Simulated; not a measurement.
# TaBr6Rb2, a composed functional: a self-consistent calculation at fixed positions

Program: an electronic-structure code (development build), plane waves with its own PAW datasets. The cell is a known structure type with other elements put in, then strained and with its atoms displaced. It was generated, and needn't be a real material.

## Input

Lengths are in Å, energies in eV and positions fractional. Keys for the starting density, mixing and convergence are left out.

```yaml
crystal:
  lattice:
    - [-0.129566, 5.142394, 5.440183]
    - [5.017877, 0.08491, 5.225708]
    - [5.116289, 5.02633, -0.013502]
  atoms:
    - { symbol: Ta, position: [0.996536, 0.006251, 0.996856] }
    - { symbol: Br, position: [0.764302, 0.240482, 0.755846] }
    - { symbol: Br, position: [0.756657, 0.236766, 0.236044] }
    - { symbol: Br, position: [0.242246, 0.763049, 0.240708] }
    - { symbol: Br, position: [0.249629, 0.743336, 0.773233] }
    - { symbol: Br, position: [0.759988, 0.777572, 0.216345] }
    - { symbol: Br, position: [0.241121, 0.242578, 0.758056] }
    - { symbol: Rb, position: [0.756142, 0.752124, 0.748406] }
    - { symbol: Rb, position: [0.243681, 0.248244, 0.249544] }
kpoints:
  mp_grid: { grid: [3, 3, 3], shift: [0.5, 0.0, 0.5] }
magnetization:
  spin_polarized: false
scf:
  occupations: { method: fermi_dirac }
  lower_state_search: "off"
hamiltonian:
  pseudopotentials: { kind: paw }
  xc: { exchange: r2scan, correlation: pbesol }
basis:
  ecutwfc: 500
```

## Result

- Free energy: -33333.7558 eV per cell, -3703.7506 eV per atom (its zero depends on the PAW datasets)
- Energy extrapolated to zero smearing: -33333.6524 eV per cell
- Valence electrons: 73
- k-points at the start of the run: 14
- Spin: not polarised

Electrons near each atom are the smooth valence density's integral over a sphere (radii in Å: Ta 1.40, Br 1.40, Rb 1.40). The spheres may overlap, only waves up to 11 Å⁻¹ are summed, and the values aren't ionic charges.

| Atom | Electrons |
|---|---|
| Ta 1 | 11.33 |
| Br 2 | 6.28 |
| Br 3 | 6.26 |
| Br 4 | 6.24 |
| Br 5 | 6.23 |
| Br 6 | 6.24 |
| Br 7 | 6.20 |
| Rb 8 | 7.46 |
| Rb 9 | 7.46 |

Long-wave Fourier components of the smooth valence density, as the integral over the cell of the density times exp(-iG·r), in electrons:

| h k l | d, Å | Re | Im |
|---|---|---|---|
| 1 0 0 | 6.139 | 12.9 | 0.14 |
| 0 0 1 | 5.959 | 13.8 | 0.30 |
| 1 1 1 | 5.943 | 12.1 | 0.02 |
| 0 1 0 | 5.816 | 12.8 | -0.44 |
| 1 1 0 | 5.333 | 7.50 | 0.65 |
| 0 1 1 | 5.128 | 7.30 | -0.43 |
| 1 0 1 | 5.039 | 7.12 | 0.71 |
| 1 0 -1 | 3.779 | 10.7 | 0.30 |
| 2 1 1 | 3.735 | 10.5 | 0.47 |
| 1 2 1 | 3.619 | 10.4 | -0.70 |
| 1 -1 0 | 3.603 | 10.3 | 1.66 |
| 0 1 -1 | 3.594 | 10.5 | 1.39 |
| 1 1 2 | 3.586 | 10.4 | 1.20 |
| 2 1 0 | 3.264 | 5.37 | 0.13 |

This state isn't known to be the ground state.
